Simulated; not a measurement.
# ZnAgF3, a composed functional: a self-consistent calculation at fixed positions

Program: an electronic-structure code (development build), plane waves with its own PAW datasets. The cell matches entry 4119063 of the Crystallography Open Database, at 0.994 times its volume per atom.

## Input

Lengths are in Å, energies in eV and positions fractional. Keys for the starting density, mixing and convergence are left out.

```yaml
crystal:
  lattice:
    - [3.882037, 0.0, 0.0]
    - [0.0, 3.882037, 0.0]
    - [0.0, 0.0, 3.882037]
  atoms:
    - { symbol: Zn, position: [0.5, 0.5, 0.5] }
    - { symbol: Ag, position: [0.0, 0.0, 0.0] }
    - { symbol: F, position: [0.5, 0.5, 0.0] }
    - { symbol: F, position: [0.0, 0.5, 0.5] }
    - { symbol: F, position: [0.5, 0.0, 0.5] }
kpoints:
  mp_grid: { grid: [3, 3, 3], shift: [0, 0, 0] }
magnetization:
  spin_polarized: false
scf:
  occupations: { method: fermi_dirac, width: 0.0523 }
hamiltonian:
  pseudopotentials: { kind: paw }
  xc: { preset: r2scan0, exx: 0.363 }
basis:
  ecutwfc: 500
```

## Result

The hybrid ran on the mesh above. Its free energy and density were then corrected to a 5×5×5 mesh, by adding the change that an r2SCAN run showed between the two meshes.

- Free energy: -13355.8953 eV per cell, -2671.1791 eV per atom (its zero depends on the PAW datasets)
- Valence electrons: 52
- k-points at the start of the run: 4
- Spin: not polarised

Electrons near each atom are the smooth valence density's integral over a sphere (radii in Å: Zn 1.40, Ag 1.40, F 0.96). The spheres may overlap, only waves up to 11 Å⁻¹ are summed, and the values aren't ionic charges.

| Atom | Electrons |
|---|---|
| Zn 1 | 12.26 |
| Ag 2 | 17.71 |
| F 3 | 6.81 |
| F 4 | 6.81 |
| F 5 | 6.81 |

Long-wave Fourier components of the smooth valence density, as its integral over the cell times exp(-iG·r), in electrons:

| h k l | d, Å | Re | Im |
|---|---|---|---|
| 0 0 1 | 3.882 | -0.85 | 0.00 |
| 0 1 0 | 3.882 | -0.85 | 0.00 |
| 1 0 0 | 3.882 | -0.85 | 0.00 |
| 0 1 1 | 2.745 | 14.7 | 0.00 |
| 0 1 -1 | 2.745 | 14.7 | 0.00 |
| 1 0 1 | 2.745 | 14.7 | 0.00 |
| 1 0 -1 | 2.745 | 14.7 | 0.00 |
| 1 1 0 | 2.745 | 14.7 | 0.00 |
| 1 -1 0 | 2.745 | 14.7 | 0.00 |
| 1 1 1 | 2.241 | 16.3 | 0.00 |
| 1 1 -1 | 2.241 | 16.3 | 0.00 |
| 1 -1 1 | 2.241 | 16.3 | 0.00 |
| 1 -1 -1 | 2.241 | 16.3 | 0.00 |
| 0 0 2 | 1.941 | 26.3 | 0.00 |

This state isn't known to be the ground state.
